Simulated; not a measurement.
# S4Rh2NiIr, PBE: a self-consistent calculation at fixed positions

Program: an electronic-structure code (development build), plane waves with its own PAW datasets. The cell is a crystal's, with a point defect. It was generated, and needn't be a real material.

## Input

Lengths are in Å, energies in eV and positions fractional. Keys for the starting density, mixing and convergence are left out.

```yaml
crystal:
  lattice:
    - [0.024929, 3.650392, -0.092525]
    - [6.345475, -1.78312, -0.044569]
    - [3.161974, 0.160554, -5.32504]
  atoms:
    - { symbol: S, position: [0.131959, 0.248616, 0.522435] }
    - { symbol: S, position: [0.928985, 0.754726, 0.470969] }
    - { symbol: S, position: [0.635537, 0.222412, 0.025554] }
    - { symbol: S, position: [0.402704, 0.718381, 0.976517] }
    - { symbol: Rh, position: [0.763242, 0.482952, 0.257061] }
    - { symbol: Rh, position: [0.235678, 0.545082, 0.739897] }
    - { symbol: Ni, position: [0.043759, 0.044869, 0.944274] }
    - { symbol: Ir, position: [0.537764, 0.095612, 0.730892] }
kpoints:
  mp_grid: { grid: [5, 4, 4], shift: [0.5, 0.0, 0.5] }
magnetization:
  spin_polarized: false
scf:
  occupations: { method: fermi_dirac }
  lower_state_search: "off"
hamiltonian:
  pseudopotentials: { kind: paw }
  xc: pbe
basis:
  ecutwfc: 420
```

## Result

- Free energy: -34185.6090 eV per cell, -4273.2011 eV per atom (its zero depends on the PAW datasets)
- Energy extrapolated to zero smearing: -34185.5039 eV per cell
- Valence electrons: 93
- k-points at the start of the run: 40
- Spin: not polarised

Electrons near each atom are the smooth valence density's integral over a sphere (radii in Å: S 1.32, Rh 1.40, Ni 1.38, Ir 1.40). The spheres may overlap, only waves up to 11 Å⁻¹ are summed, and the values aren't ionic charges.

| Atom | Electrons |
|---|---|
| S 1 | 6.15 |
| S 2 | 5.37 |
| S 3 | 5.50 |
| S 4 | 5.93 |
| Rh 5 | 16.39 |
| Rh 6 | 16.46 |
| Ni 7 | 18.78 |
| Ir 8 | 17.30 |

Long-wave Fourier components of the smooth valence density, as its integral over the cell times exp(-iG·r), in electrons:

| h k l | d, Å | Re | Im |
|---|---|---|---|
| 0 1 1 | 5.471 | 18.6 | 13.7 |
| 0 1 0 | 5.420 | -0.91 | -10.0 |
| 0 0 1 | 5.274 | 12.0 | 19.2 |
| 1 -1 0 | 3.472 | -2.83 | -4.01 |
| 1 0 0 | 3.440 | 5.42 | -1.66 |
| 1 0 1 | 3.214 | 27.6 | -8.00 |
| 0 2 1 | 3.179 | 30.6 | -1.30 |
| 0 1 2 | 3.091 | 21.5 | 7.42 |
| 1 -1 -1 | 3.072 | 26.4 | 8.30 |
| 0 1 -1 | 3.063 | 9.52 | -16.2 |
| 1 1 1 | 2.775 | -6.53 | -8.47 |
| 1 -1 1 | 2.754 | -8.55 | -3.86 |
| 0 2 2 | 2.735 | -18.9 | 10.7 |
| 1 -2 -1 | 2.712 | -4.48 | -0.30 |

This state isn't known to be the ground state.
